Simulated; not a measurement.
# PClK2, r2SCAN: a self-consistent calculation at fixed positions

Program: an electronic-structure code (development build), plane waves with its own PAW datasets. The cell is a known structure type with other elements put in, then strained and with its atoms displaced. It was generated, and needn't be a real material.

## Input

Lengths are in Å, energies in eV and positions fractional. Keys for the starting density, mixing and convergence are left out.

```yaml
crystal:
  lattice:
    - [2.335164, 4.020587, 0.011689]
    - [-2.334348, 4.020115, 0.005478]
    - [-2.324468, 1.35608, 7.589803]
  atoms:
    - { symbol: P, position: [0.558313, 0.005631, 0.487077] }
    - { symbol: Cl, position: [0.010524, 0.957963, 0.009646] }
    - { symbol: K, position: [0.233245, 0.493586, 0.700968] }
    - { symbol: K, position: [0.740245, 0.496005, 0.258333] }
kpoints:
  mp_grid: { grid: [5, 5, 3], shift: [0.0, 0.0, 0.5] }
magnetization:
  spin_polarized: false
scf:
  occupations: { method: fermi_dirac }
  lower_state_search: "off"
hamiltonian:
  pseudopotentials: { kind: paw }
  xc: r2scan
basis:
  ecutwfc: 500
```

## Result

- Free energy: -4929.8725 eV per cell, -1232.4681 eV per atom (its zero depends on the PAW datasets)
- Energy extrapolated to zero smearing: -4929.7504 eV per cell
- Valence electrons: 30
- k-points at the start of the run: 38
- Spin: not polarised

Electrons near each atom are the smooth valence density's integral over a sphere (radii in Å: P 1.39, Cl 1.28, K 1.40). The spheres may overlap, only waves up to 11 Å⁻¹ are summed, and the values aren't ionic charges.

| Atom | Electrons |
|---|---|
| P 1 | 4.04 |
| Cl 2 | 6.18 |
| K 3 | 7.84 |
| K 4 | 7.84 |

Long-wave Fourier components of the smooth valence density, as its integral over the cell times exp(-iG·r), in electrons:

| h k l | d, Å | Re | Im |
|---|---|---|---|
| 0 0 1 | 7.590 | -0.65 | -1.13 |
| 1 0 0 | 3.979 | 2.54 | 0.73 |
| 0 1 1 | 3.975 | 4.28 | 1.25 |
| 1 1 0 | 3.956 | 1.85 | 2.02 |
| 0 1 0 | 3.806 | -4.88 | 0.74 |
| 1 0 -1 | 3.801 | -4.81 | -0.64 |
| 1 1 1 | 3.796 | -4.29 | -3.04 |
| 0 0 2 | 3.795 | -3.58 | -3.00 |
| 1 0 1 | 3.301 | 16.5 | 1.11 |
| 0 1 2 | 3.293 | 15.8 | 3.71 |
| 1 1 -1 | 3.277 | 16.5 | -0.08 |
| 0 1 -1 | 3.021 | 3.40 | 1.16 |
| 1 1 2 | 3.020 | 5.48 | 2.10 |
| 1 0 -2 | 3.015 | 5.39 | 0.48 |

This state isn't known to be the ground state.
